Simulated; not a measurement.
# IRbCl2, HSE06: a self-consistent calculation at fixed positions

Program: an electronic-structure code (development build), plane waves with its own PAW datasets. The cell is a known structure type with other elements put in, then strained and with its atoms displaced. It was generated, and needn't be a real material.

## Input

Lengths are in Å, energies in eV and positions fractional. Keys for the starting density, mixing and convergence are left out.

```yaml
crystal:
  lattice:
    - [5.359761, -0.050863, -0.036339]
    - [1.726135, 5.01551, 0.101182]
    - [1.728981, 1.344307, 4.865128]
  atoms:
    - { symbol: I, position: [0.490292, 0.500825, 0.486552] }
    - { symbol: Rb, position: [0.01635, 0.98613, 0.004771] }
    - { symbol: Cl, position: [0.304521, 0.290908, 0.287343] }
    - { symbol: Cl, position: [0.724213, 0.698785, 0.695314] }
kpoints:
  mp_grid: { grid: [2, 2, 2], shift: [0, 0, 0] }
magnetization:
  spin_polarized: false
scf:
  occupations: { method: fermi_dirac }
hamiltonian:
  pseudopotentials: { kind: paw }
  xc: hse06
basis:
  ecutwfc: 420
```

## Result

The hybrid ran on the mesh above. Its free energy and density were then corrected to a 4×4×4 mesh, by adding the change that a PBE run showed between the two meshes.

- Free energy: -12951.8092 eV per cell, -3237.9523 eV per atom (its zero depends on the PAW datasets)
- Valence electrons: 40
- k-points at the start of the run: 8
- Spin: not polarised

Electrons near each atom are the smooth valence density's integral over a sphere (radii in Å: I 1.40, Rb 1.40, Cl 1.28). The spheres may overlap, only waves up to 11 Å⁻¹ are summed, and the values aren't ionic charges.

| Atom | Electrons |
|---|---|
| I 1 | 15.08 |
| Rb 2 | 7.44 |
| Cl 3 | 6.28 |
| Cl 4 | 6.23 |

Long-wave Fourier components of the smooth valence density, as its integral over the cell times exp(-iG·r), in electrons:

| h k l | d, Å | Re | Im |
|---|---|---|---|
| 1 0 0 | 4.952 | -9.98 | -1.18 |
| 0 0 1 | 4.845 | -10.3 | -1.45 |
| 0 1 0 | 4.816 | -10.3 | 0.57 |
| 0 1 1 | 4.054 | 9.88 | 0.58 |
| 1 1 1 | 3.969 | 0.31 | -2.03 |
| 1 0 1 | 3.940 | 9.38 | 1.31 |
| 1 1 0 | 3.931 | 9.55 | 1.05 |
| 1 0 -1 | 3.126 | 21.9 | -1.62 |
| 1 -1 0 | 3.115 | 21.8 | -1.04 |
| 0 1 -1 | 3.007 | 21.0 | -0.56 |
| 1 -1 -1 | 2.675 | -7.24 | -0.07 |
| 1 1 2 | 2.604 | 14.6 | 1.86 |
| 2 1 1 | 2.602 | 14.8 | 1.04 |
| 1 2 1 | 2.593 | 14.7 | 1.39 |

This state isn't known to be the ground state.
